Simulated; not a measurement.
# Hg2O4Rb4S, PBE: a self-consistent calculation at fixed positions

Program: an electronic-structure code (development build), plane waves with its own PAW datasets. The cell is a crystal's, with a point defect. It was generated, and needn't be a real material.

## Input

Lengths are in Å, energies in eV and positions fractional. Keys for the starting density, mixing and convergence are left out.

```yaml
crystal:
  lattice:
    - [0.081777, 8.664092, -0.362677]
    - [4.366318, 0.040889, -0.094717]
    - [2.366526, 2.498388, -7.67308]
  atoms:
    - { symbol: Hg, position: [0.998895, 0.004538, 0.992548] }
    - { symbol: Hg, position: [0.499087, 0.99256, 0.009859] }
    - { symbol: O, position: [0.059832, 0.138362, 0.72908] }
    - { symbol: O, position: [0.571131, 0.146884, 0.717316] }
    - { symbol: O, position: [0.430738, 0.850134, 0.280979] }
    - { symbol: O, position: [0.92546, 0.866838, 0.272396] }
    - { symbol: Rb, position: [0.16819, 0.323865, 0.329583] }
    - { symbol: Rb, position: [0.67177, 0.333439, 0.334093] }
    - { symbol: Rb, position: [0.330099, 0.668979, 0.671277] }
    - { symbol: Rb, position: [0.825686, 0.668184, 0.669277] }
    - { symbol: S, position: [0.732181, 0.98824, 0.093025] }
kpoints:
  mp_grid: { grid: [3, 4, 3], shift: [0.0, 0.5, 0.0] }
magnetization:
  spin_polarized: false
scf:
  occupations: { method: fermi_dirac }
  lower_state_search: "off"
hamiltonian:
  pseudopotentials: { kind: paw }
  xc: pbe
basis:
  ecutwfc: 420
```

## Result

- Free energy: -43864.6325 eV per cell, -3987.6939 eV per atom (its zero depends on the PAW datasets)
- Energy extrapolated to zero smearing: -43864.6009 eV per cell
- Valence electrons: 106
- k-points at the start of the run: 18
- Spin: not polarised

Electrons near each atom are the smooth valence density's integral over a sphere (radii in Å: Hg 1.40, O 0.95, Rb 1.40, S 1.32). The spheres may overlap, only waves up to 11 Å⁻¹ are summed, and the values aren't ionic charges.

| Atom | Electrons |
|---|---|
| Hg 1 | 18.92 |
| Hg 2 | 18.72 |
| O 3 | 5.53 |
| O 4 | 5.44 |
| O 5 | 5.49 |
| O 6 | 5.47 |
| Rb 7 | 7.45 |
| Rb 8 | 7.54 |
| Rb 9 | 7.45 |
| Rb 10 | 7.46 |
| S 11 | 5.61 |

Long-wave Fourier components of the smooth valence density, as its integral over the cell times exp(-iG·r), in electrons:

| h k l | d, Å | Re | Im |
|---|---|---|---|
| 1 0 0 | 8.128 | -0.63 | 6.30 |
| 0 0 1 | 7.510 | 22.1 | -3.07 |
| 1 0 1 | 6.827 | 2.89 | 6.05 |
| 1 0 -1 | 4.753 | -1.94 | 1.35 |
| 2 0 1 | 4.246 | 29.7 | 2.20 |
| 0 1 1 | 4.238 | 36.2 | -1.90 |
| 0 1 0 | 4.143 | 36.7 | 0.34 |
| 2 0 0 | 4.064 | 27.6 | -0.16 |
| 1 0 2 | 3.977 | 3.21 | 5.15 |
| 1 1 1 | 3.925 | 0.91 | 4.40 |
| 1 -1 0 | 3.838 | 0.34 | 5.30 |
| 0 0 2 | 3.755 | -0.67 | -3.57 |
| 1 -1 -1 | 3.610 | -1.92 | 2.82 |
| 1 1 0 | 3.560 | 0.36 | 1.71 |

This state isn't known to be the ground state.
